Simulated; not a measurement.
# EuB5Si, a composed functional: a self-consistent calculation at fixed positions

Program: an electronic-structure code (development build), plane waves with its own PAW datasets. The cell is a crystal's, with a point defect. It was generated, and needn't be a real material.

## Input

Lengths are in Å, energies in eV and positions fractional. Keys for the starting density, mixing and convergence are left out.

```yaml
crystal:
  lattice:
    - [4.487504, -0.070806, 0.157473]
    - [-0.070806, 4.460714, 0.017819]
    - [0.157473, 0.017819, 4.40692]
  atoms:
    - { symbol: Eu, position: [0.009156, 0.019183, 0.007833] }
    - { symbol: B, position: [0.206427, 0.505917, 0.503892] }
    - { symbol: B, position: [0.493979, 0.180165, 0.496192] }
    - { symbol: B, position: [0.790911, 0.511754, 0.497429] }
    - { symbol: Si, position: [0.485182, 0.803311, 0.494948] }
    - { symbol: B, position: [0.506225, 0.506203, 0.198212] }
    - { symbol: B, position: [0.502691, 0.49383, 0.808124] }
kpoints:
  mp_grid: { grid: [4, 4, 4], shift: [0.5, 0.0, 0.5] }
magnetization:
  spin_polarized: false
scf:
  occupations: { method: fermi_dirac }
  lower_state_search: "off"
hamiltonian:
  pseudopotentials: { kind: paw }
  xc:
    exchange: { pbe: { weight: 1.0, kappa: 0.569, mu: 0.1729 } }
    correlation: pbesol
basis:
  ecutwfc: 420
```

## Result

- Free energy: -10110.7911 eV per cell, -1444.3987 eV per atom (its zero depends on the PAW datasets)
- Energy extrapolated to zero smearing: -10110.3676 eV per cell
- Valence electrons: 36
- k-points at the start of the run: 32
- Spin: not polarised

Electrons near each atom are the smooth valence density's integral over a sphere (radii in Å: Eu 1.40, B 1.15, Si 1.40). The spheres may overlap, only waves up to 11 Å⁻¹ are summed, and the values aren't ionic charges.

| Atom | Electrons |
|---|---|
| Eu 1 | 14.69 |
| B 2 | 3.20 |
| B 3 | 3.24 |
| B 4 | 3.13 |
| Si 5 | 5.12 |
| B 6 | 3.28 |
| B 7 | 3.18 |

Long-wave Fourier components of the smooth valence density, as its integral over the cell times exp(-iG·r), in electrons:

| h k l | d, Å | Re | Im |
|---|---|---|---|
| 1 0 0 | 4.477 | 5.02 | -0.91 |
| 0 1 0 | 4.459 | 5.71 | -1.06 |
| 0 0 1 | 4.399 | 5.33 | -0.76 |
| 1 0 1 | 3.255 | 11.4 | -0.76 |
| 1 -1 0 | 3.211 | 11.3 | 0.32 |
| 0 1 1 | 3.147 | 10.9 | -1.77 |
| 0 1 -1 | 3.116 | 10.7 | -0.73 |
| 1 1 0 | 3.110 | 10.9 | -1.73 |
| 1 0 -1 | 3.032 | 10.5 | 0.01 |
| 1 -1 1 | 2.650 | 10.8 | 0.43 |
| 1 1 1 | 2.609 | 10.2 | -2.22 |
| 1 -1 -1 | 2.541 | 10.0 | 1.28 |
| 1 1 -1 | 2.475 | 9.79 | -1.36 |
| 2 0 0 | 2.239 | 8.31 | -0.80 |

This state isn't known to be the ground state.
